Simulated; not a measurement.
# Tm2Pb5, a composed functional: a self-consistent calculation at fixed positions

Program: an electronic-structure code (development build), plane waves with its own PAW datasets. The cell is a crystal's, with a point defect. It was generated, and needn't be a real material.

## Input

Lengths are in Å, energies in eV and positions fractional. Keys for the starting density, mixing and convergence are left out.

```yaml
crystal:
  lattice:
    - [4.960241, -0.000974, -4.959217]
    - [0.008043, 4.856838, 0.009017]
    - [4.871987, 0.01706, 4.870963]
  atoms:
    - { symbol: Tm, position: [0.995929, 0.993701, 0.002123] }
    - { symbol: Tm, position: [0.49175, 0.008851, 0.495224] }
    - { symbol: Pb, position: [0.752206, 0.491526, 0.238912] }
    - { symbol: Pb, position: [0.995747, 0.986113, 0.497414] }
    - { symbol: Pb, position: [0.487574, 0.004169, 0.999462] }
    - { symbol: Pb, position: [0.254831, 0.49249, 0.254366] }
    - { symbol: Pb, position: [0.745781, 0.50221, 0.751107] }
kpoints:
  mp_grid: { grid: [3, 4, 3], shift: [0.5, 0.0, 0.5] }
magnetization:
  spin_polarized: false
scf:
  occupations: { method: fermi_dirac }
  lower_state_search: "off"
hamiltonian:
  pseudopotentials: { kind: paw }
  xc: { exchange: slater, correlation: pbe }
basis:
  ecutwfc: 420
```

## Result

- Free energy: -82731.7955 eV per cell, -11818.8279 eV per atom (its zero depends on the PAW datasets)
- Energy extrapolated to zero smearing: -82731.3829 eV per cell
- Valence electrons: 116
- k-points at the start of the run: 19
- Spin: not polarised

Electrons near each atom are the smooth valence density's integral over a sphere (radii in Å: Tm 1.40, Pb 1.40). The spheres may overlap, only waves up to 11 Å⁻¹ are summed, and the values aren't ionic charges.

| Atom | Electrons |
|---|---|
| Tm 1 | 20.75 |
| Tm 2 | 20.75 |
| Pb 3 | 11.98 |
| Pb 4 | 11.97 |
| Pb 5 | 11.97 |
| Pb 6 | 11.98 |
| Pb 7 | 11.97 |

Long-wave Fourier components of the smooth valence density, as its integral over the cell times exp(-iG·r), in electrons:

| h k l | d, Å | Re | Im |
|---|---|---|---|
| 1 0 0 | 7.014 | -0.47 | 11.1 |
| 0 0 1 | 6.889 | 0.61 | -13.2 |
| 1 0 1 | 4.915 | 6.44 | 1.50 |
| 1 0 -1 | 4.915 | 28.0 | 1.49 |
| 0 1 0 | 4.857 | 27.8 | -0.59 |
| 1 -1 0 | 3.994 | 0.62 | -13.2 |
| 1 1 0 | 3.993 | 0.24 | -7.58 |
| 0 1 1 | 3.979 | -1.50 | 9.09 |
| 0 1 -1 | 3.960 | 0.69 | -7.80 |
| 2 0 0 | 3.507 | 25.2 | 4.75 |
| 1 -1 -1 | 3.461 | 8.26 | -0.03 |
| 1 1 1 | 3.461 | 25.3 | -1.23 |
| 1 -1 1 | 3.449 | 25.0 | 0.69 |
| 1 1 -1 | 3.448 | 8.30 | -1.29 |

This state isn't known to be the ground state.
